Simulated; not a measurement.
# BeCuNiMn3N, PBEsol: a self-consistent calculation at fixed positions

Program: an electronic-structure code (development build), plane waves with its own PAW datasets. The cell is a stack of two films. It was generated, and needn't be a real material.

## Input

Lengths are in Å, energies in eV and positions fractional. Keys for the starting density, mixing and convergence are left out.

```yaml
crystal:
  lattice:
    - [3.332854, -0.004155, 0.004508]
    - [-0.004155, 3.323876, -0.041018]
    - [0.010327, -0.093961, 7.671933]
  atoms:
    - { symbol: Be, position: [0.869314, 0.979956, 0.184319] }
    - { symbol: Cu, position: [0.40088, 0.431394, 0.069189] }
    - { symbol: Ni, position: [0.084485, 0.610986, 0.436113] }
    - { symbol: Mn, position: [0.555962, 0.170283, 0.431593] }
    - { symbol: Mn, position: [0.061702, 0.17048, 0.782137] }
    - { symbol: Mn, position: [0.600621, 0.639992, 0.823066] }
    - { symbol: "N", position: [0.548424, 0.166039, 0.79797] }
kpoints:
  mp_grid: { grid: [5, 5, 3], shift: [0.5, 0.5, 0.5] }
magnetization:
  spin_polarized: false
scf:
  occupations: { method: fermi_dirac }
  lower_state_search: "off"
hamiltonian:
  pseudopotentials: { kind: paw }
  xc: pbesol
basis:
  ecutwfc: 420
```

## Result

- Free energy: -24462.3915 eV per cell, -3494.6274 eV per atom (its zero depends on the PAW datasets)
- Energy extrapolated to zero smearing: -24462.2036 eV per cell
- Valence electrons: 89
- k-points at the start of the run: 38
- Spin: not polarised

Electrons near each atom are the smooth valence density's integral over a sphere (radii in Å: Be 1.31, Cu 1.40, Ni 1.38, Mn 1.40, N 1.02). The spheres may overlap, only waves up to 11 Å⁻¹ are summed, and the values aren't ionic charges.

| Atom | Electrons |
|---|---|
| Be 1 | 1.71 |
| Cu 2 | 18.69 |
| Ni 3 | 17.78 |
| Mn 4 | 14.60 |
| Mn 5 | 16.45 |
| Mn 6 | 16.63 |
| N 7 | 5.89 |

Long-wave Fourier components of the smooth valence density, as its integral over the cell times exp(-iG·r), in electrons:

| h k l | d, Å | Re | Im |
|---|---|---|---|
| 0 0 1 | 7.670 | -1.02 | 9.14 |
| 0 0 2 | 3.835 | 6.47 | 23.2 |
| 1 0 0 | 3.333 | -12.0 | -8.33 |
| 0 1 0 | 3.323 | -18.8 | -11.0 |
| 0 1 -1 | 3.077 | -9.90 | -12.0 |
| 1 0 1 | 3.060 | -22.4 | 0.88 |
| 1 0 -1 | 3.054 | -8.35 | -5.33 |
| 0 1 1 | 3.022 | -6.64 | 3.19 |
| 0 0 3 | 2.557 | -20.5 | -44.6 |
| 0 1 -2 | 2.543 | -8.58 | -1.62 |
| 1 0 2 | 2.519 | -13.5 | -3.08 |
| 1 0 -2 | 2.512 | 0.75 | -13.5 |
| 0 1 2 | 2.481 | -18.1 | 5.25 |
| 1 -1 0 | 2.356 | 7.63 | 0.72 |

This state isn't known to be the ground state.
